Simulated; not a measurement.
# SnPd, r2SCAN: a self-consistent calculation at fixed positions

Program: an electronic-structure code (development build), plane waves with its own PAW datasets. The cell is a crystal's, with a point defect. It was generated, and needn't be a real material.

## Input

Lengths are in Å, energies in eV and positions fractional. Keys for the starting density, mixing and convergence are left out.

```yaml
crystal:
  lattice:
    - [0.053246, 3.035728, 2.963535]
    - [3.050147, 0.016646, 3.000135]
    - [3.115375, 3.137556, -0.048582]
  atoms:
    - { symbol: Sn, position: [0.484933, 0.51016, 0.513391] }
    - { symbol: Pd, position: [0.260423, 0.246379, 0.25168] }
kpoints:
  mp_grid: { grid: [5, 5, 5], shift: [0.5, 0.5, 0.0] }
magnetization:
  spin_polarized: false
scf:
  occupations: { method: fermi_dirac }
  lower_state_search: "off"
hamiltonian:
  pseudopotentials: { kind: paw }
  xc: r2scan
basis:
  ecutwfc: 500
```

## Result

- Free energy: -13024.2985 eV per cell, -6512.1493 eV per atom (its zero depends on the PAW datasets)
- Energy extrapolated to zero smearing: -13024.2724 eV per cell
- Valence electrons: 32
- k-points at the start of the run: 63
- Spin: not polarised

Electrons near each atom are the smooth valence density's integral over a sphere (radii in Å: Sn 1.40, Pd 1.40). The spheres may overlap, only waves up to 11 Å⁻¹ are summed, and the values aren't ionic charges.

| Atom | Electrons |
|---|---|
| Sn 1 | 12.23 |
| Pd 2 | 17.33 |

Long-wave Fourier components of the smooth valence density, as its integral over the cell times exp(-iG·r), in electrons:

| h k l | d, Å | Re | Im |
|---|---|---|---|
| 0 0 1 | 3.600 | -9.41 | -12.4 |
| 1 1 1 | 3.524 | -8.45 | 13.5 |
| 0 1 0 | 3.500 | -8.78 | -12.4 |
| 1 0 0 | 3.444 | -9.80 | -13.7 |
| 1 0 1 | 3.076 | -3.57 | 0.99 |
| 0 1 1 | 3.054 | -3.67 | -1.35 |
| 1 1 0 | 3.005 | -3.53 | 0.73 |
| 1 1 2 | 2.210 | 14.4 | -1.36 |
| 0 1 -1 | 2.180 | 14.2 | 0.41 |
| 1 0 -1 | 2.146 | 13.9 | 0.58 |
| 1 2 1 | 2.139 | 13.8 | -0.92 |
| 1 -1 0 | 2.127 | 13.7 | 0.19 |
| 2 1 1 | 2.120 | 13.7 | -0.72 |
| 1 0 2 | 1.885 | -4.18 | 7.05 |

This state isn't known to be the ground state.
